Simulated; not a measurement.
# Hg2YB2, PBE with spin-orbit coupling: a self-consistent calculation at fixed positions

Program: an electronic-structure code (development build), plane waves with its own PAW datasets. The cell is a known structure type with other elements put in, at an estimated volume. It was generated, and needn't be a real material.

## Input

Lengths are in Å, energies in eV and positions fractional. Keys for the starting density, mixing and convergence are left out.

```yaml
crystal:
  lattice:
    - [0.0, 4.076438, 0.0]
    - [4.076438, 0.0, 0.0]
    - [2.038219, 2.038219, -5.492156]
  atoms:
    - { symbol: Hg, position: [0.75, 0.25, 0.5] }
    - { symbol: Hg, position: [0.25, 0.75, 0.5] }
    - { symbol: "Y", position: [0.0, 0.0, 0.0] }
    - { symbol: B, position: [0.375, 0.375, 0.25] }
    - { symbol: B, position: [0.625, 0.625, 0.75] }
kpoints:
  mp_grid: { grid: [5, 5, 4], shift: [0.0, 0.0, 0.5] }
magnetization:
  noncollinear: true
  spin_orbit: true
scf:
  occupations: { method: fermi_dirac, width: 0.0274 }
hamiltonian:
  pseudopotentials: { kind: paw_fr }
  xc: pbe
basis:
  ecutwfc: 420
```

## Result

- Free energy: -31866.3263 eV per cell, -6373.2653 eV per atom (its zero depends on the PAW datasets)
- Energy extrapolated to zero smearing: -31866.3249 eV per cell
- Valence electrons: 57
- k-points at the start of the run: 30
- Spin: spinor wavefunctions, with every site's spin moment under 0.01 μB

Electrons near each atom are the smooth valence density's integral over a sphere (radii in Å: Hg 1.40, Y 1.40, B 1.15). The spheres may overlap, only waves up to 11 Å⁻¹ are summed, and the values aren't ionic charges.

| Atom | Electrons |
|---|---|
| Hg 1 | 18.81 |
| Hg 2 | 18.81 |
| Y 3 | 8.68 |
| B 4 | 2.38 |
| B 5 | 2.38 |

Long-wave Fourier components of the smooth valence density, as its integral over the cell times exp(-iG·r), in electrons:

| h k l | d, Å | Re | Im |
|---|---|---|---|
| 0 0 1 | 5.492 | -25.8 | 0.00 |
| 0 1 0 | 3.822 | 3.94 | 0.00 |
| 0 1 1 | 3.822 | 3.94 | 0.00 |
| 1 0 0 | 3.822 | 3.94 | 0.00 |
| 1 0 1 | 3.822 | 3.94 | 0.00 |
| 1 1 1 | 2.882 | -16.8 | 0.00 |
| 1 -1 0 | 2.882 | -16.8 | 0.00 |
| 0 0 2 | 2.746 | 25.4 | 0.00 |
| 0 1 2 | 2.724 | 6.12 | 0.00 |
| 0 1 -1 | 2.724 | 6.13 | 0.00 |
| 1 0 2 | 2.724 | 6.12 | 0.00 |
| 1 0 -1 | 2.724 | 6.13 | 0.00 |
| 1 1 0 | 2.552 | 25.6 | 0.00 |
| 1 1 2 | 2.552 | 25.6 | 0.00 |

This state isn't known to be the ground state.
